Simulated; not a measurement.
# Ti4Ca2O8, r2SCAN: a self-consistent calculation at fixed positions

Program: an electronic-structure code (development build), plane waves with its own PAW datasets. The cell matches entry 1008077 of the Crystallography Open Database, at 1.034 times its volume per atom.

## Input

Lengths are in Å, energies in eV and positions fractional. Keys for the starting density, mixing and convergence are left out.

```yaml
crystal:
  lattice:
    - [0.0, 0.0, 3.170845]
    - [0.0, -10.086847, 0.0]
    - [4.91754, 0.0, 1.585423]
  atoms:
    - { symbol: Ti, position: [0.874, 0.935, 0.252] }
    - { symbol: Ti, position: [0.126, 0.065, 0.748] }
    - { symbol: Ti, position: [0.874, 0.565, 0.252] }
    - { symbol: Ti, position: [0.126, 0.435, 0.748] }
    - { symbol: Ca, position: [0.616, 0.75, 0.768] }
    - { symbol: Ca, position: [0.384, 0.25, 0.232] }
    - { symbol: O, position: [0.5, 0.0, 0.0] }
    - { symbol: O, position: [0.5, 0.5, 0.0] }
    - { symbol: O, position: [0.94, 0.75, 0.12] }
    - { symbol: O, position: [0.06, 0.25, 0.88] }
    - { symbol: O, position: [0.764, 0.1, 0.472] }
    - { symbol: O, position: [0.236, 0.9, 0.528] }
    - { symbol: O, position: [0.764, 0.4, 0.472] }
    - { symbol: O, position: [0.236, 0.6, 0.528] }
kpoints:
  mp_grid: { grid: [6, 2, 4], shift: [0.0, 0.0, 0.0] }
magnetization:
  spin_polarized: false
scf:
  occupations: { method: fermi_dirac }
  lower_state_search: "off"
hamiltonian:
  pseudopotentials: { kind: paw }
  xc: r2scan
basis:
  ecutwfc: 500
```

## Result

- Free energy: -18233.6683 eV per cell, -1302.4049 eV per atom (its zero depends on the PAW datasets)
- Energy extrapolated to zero smearing: -18233.5701 eV per cell
- Valence electrons: 116
- k-points at the start of the run: 28
- Spin: not polarised

Electrons near each atom are the smooth valence density's integral over a sphere (radii in Å: Ti 1.40, Ca 1.40, O 0.95). The spheres may overlap, only waves up to 11 Å⁻¹ are summed, and the values aren't ionic charges.

| Atom | Electrons |
|---|---|
| Ti 1 | 11.45 |
| Ti 2 | 11.45 |
| Ti 3 | 11.45 |
| Ti 4 | 11.45 |
| Ca 5 | 8.57 |
| Ca 6 | 8.57 |
| O 7 | 5.75 |
| O 8 | 5.75 |
| O 9 | 5.77 |
| O 10 | 5.77 |
| O 11 | 5.78 |
| O 12 | 5.78 |
| O 13 | 5.78 |
| O 14 | 5.78 |

Long-wave Fourier components of the smooth valence density, as its integral over the cell times exp(-iG·r), in electrons:

| h k l | d, Å | Re | Im |
|---|---|---|---|
| 0 2 0 | 5.043 | 17.6 | 0.00 |
| 0 0 1 | 4.918 | -1.41 | 0.00 |
| 0 1 1 | 4.420 | 5.19 | 0.00 |
| 0 1 -1 | 4.420 | -5.19 | 0.00 |
| 0 2 1 | 3.521 | -5.02 | 0.00 |
| 0 2 -1 | 3.521 | -5.02 | 0.00 |
| 1 0 0 | 3.018 | 13.1 | 0.00 |
| 1 0 1 | 3.018 | 13.1 | 0.00 |
| 1 1 0 | 2.891 | -7.99 | 0.00 |
| 1 1 1 | 2.891 | 7.99 | 0.00 |
| 1 -1 0 | 2.891 | 7.99 | 0.00 |
| 1 -1 1 | 2.891 | -7.99 | 0.00 |
| 0 3 1 | 2.776 | 27.2 | 0.00 |
| 0 3 -1 | 2.776 | -27.2 | 0.00 |

This state isn't known to be the ground state.
